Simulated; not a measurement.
# Bi2Ba2S8Ga2, PBE: a self-consistent calculation at fixed positions

Program: an electronic-structure code (development build), plane waves with its own PAW datasets. The cell is a known structure type with other elements put in, then strained and with its atoms displaced. It was generated, and needn't be a real material.

## Input

Lengths are in Å, energies in eV and positions fractional. Keys for the starting density, mixing and convergence are left out.

```yaml
crystal:
  lattice:
    - [-0.07031, 6.313926, 0.285628]
    - [7.851331, -3.241331, -0.231002]
    - [1.672882, -0.355743, -7.793058]
  atoms:
    - { symbol: Bi, position: [0.469928, 0.906694, 0.228267] }
    - { symbol: Bi, position: [0.532501, 0.09584, 0.735686] }
    - { symbol: Ba, position: [0.82442, 0.637698, 0.705055] }
    - { symbol: Ba, position: [0.168207, 0.341503, 0.308141] }
    - { symbol: S, position: [0.335997, 0.670751, 0.540484] }
    - { symbol: S, position: [0.664629, 0.337901, 0.443745] }
    - { symbol: S, position: [0.938489, 0.933995, 0.328459] }
    - { symbol: S, position: [0.055254, 0.071932, 0.685777] }
    - { symbol: S, position: [0.636476, 0.740161, 0.056155] }
    - { symbol: S, position: [0.905173, 0.287744, 0.9274] }
    - { symbol: S, position: [0.376012, 0.262189, 0.948095] }
    - { symbol: S, position: [0.142039, 0.743736, 0.054795] }
    - { symbol: Ga, position: [0.918234, 0.791829, 0.15561] }
    - { symbol: Ga, position: [0.110469, 0.215105, 0.843207] }
kpoints:
  mp_grid: { grid: [3, 3, 3], shift: [0.5, 0.0, 0.0] }
magnetization:
  spin_polarized: false
scf:
  occupations: { method: fermi_dirac }
  lower_state_search: "off"
hamiltonian:
  pseudopotentials: { kind: paw }
  xc: pbe
basis:
  ecutwfc: 420
```

## Result

- Free energy: -51478.2467 eV per cell, -3677.0176 eV per atom (its zero depends on the PAW datasets)
- Energy extrapolated to zero smearing: -51478.2465 eV per cell
- Valence electrons: 124
- k-points at the start of the run: 14
- Spin: not polarised

Electrons near each atom are the smooth valence density's integral over a sphere (radii in Å: Bi 1.40, Ba 1.40, S 1.32, Ga 1.40). The spheres may overlap, only waves up to 11 Å⁻¹ are summed, and the values aren't ionic charges.

| Atom | Electrons |
|---|---|
| Bi 1 | 12.68 |
| Bi 2 | 12.57 |
| Ba 3 | 7.29 |
| Ba 4 | 7.30 |
| S 5 | 5.16 |
| S 6 | 5.19 |
| S 7 | 5.56 |
| S 8 | 5.73 |
| S 9 | 5.83 |
| S 10 | 5.72 |
| S 11 | 5.97 |
| S 12 | 5.75 |
| Ga 13 | 13.80 |
| Ga 14 | 14.31 |

Long-wave Fourier components of the smooth valence density, as its integral over the cell times exp(-iG·r), in electrons:

| h k l | d, Å | Re | Im |
|---|---|---|---|
| 0 0 1 | 7.751 | 13.8 | 0.45 |
| 0 1 0 | 7.624 | 20.1 | -0.84 |
| 0 1 1 | 6.154 | 35.1 | 0.68 |
| 1 -1 0 | 5.823 | 5.87 | -1.00 |
| 1 0 0 | 5.813 | 6.16 | -1.99 |
| 1 -1 -1 | 5.077 | 3.23 | -0.56 |
| 0 1 -1 | 4.921 | -23.5 | 3.09 |
| 1 0 1 | 4.656 | 9.39 | -1.79 |
| 1 0 -1 | 4.645 | 7.59 | -1.86 |
| 1 -1 1 | 4.324 | 10.3 | 0.10 |
| 1 -2 0 | 3.959 | -15.3 | 1.87 |
| 1 1 0 | 3.950 | -19.1 | -0.92 |
| 1 -2 -1 | 3.902 | -8.76 | 0.87 |
| 0 0 2 | 3.875 | -22.1 | -2.27 |

This state isn't known to be the ground state.
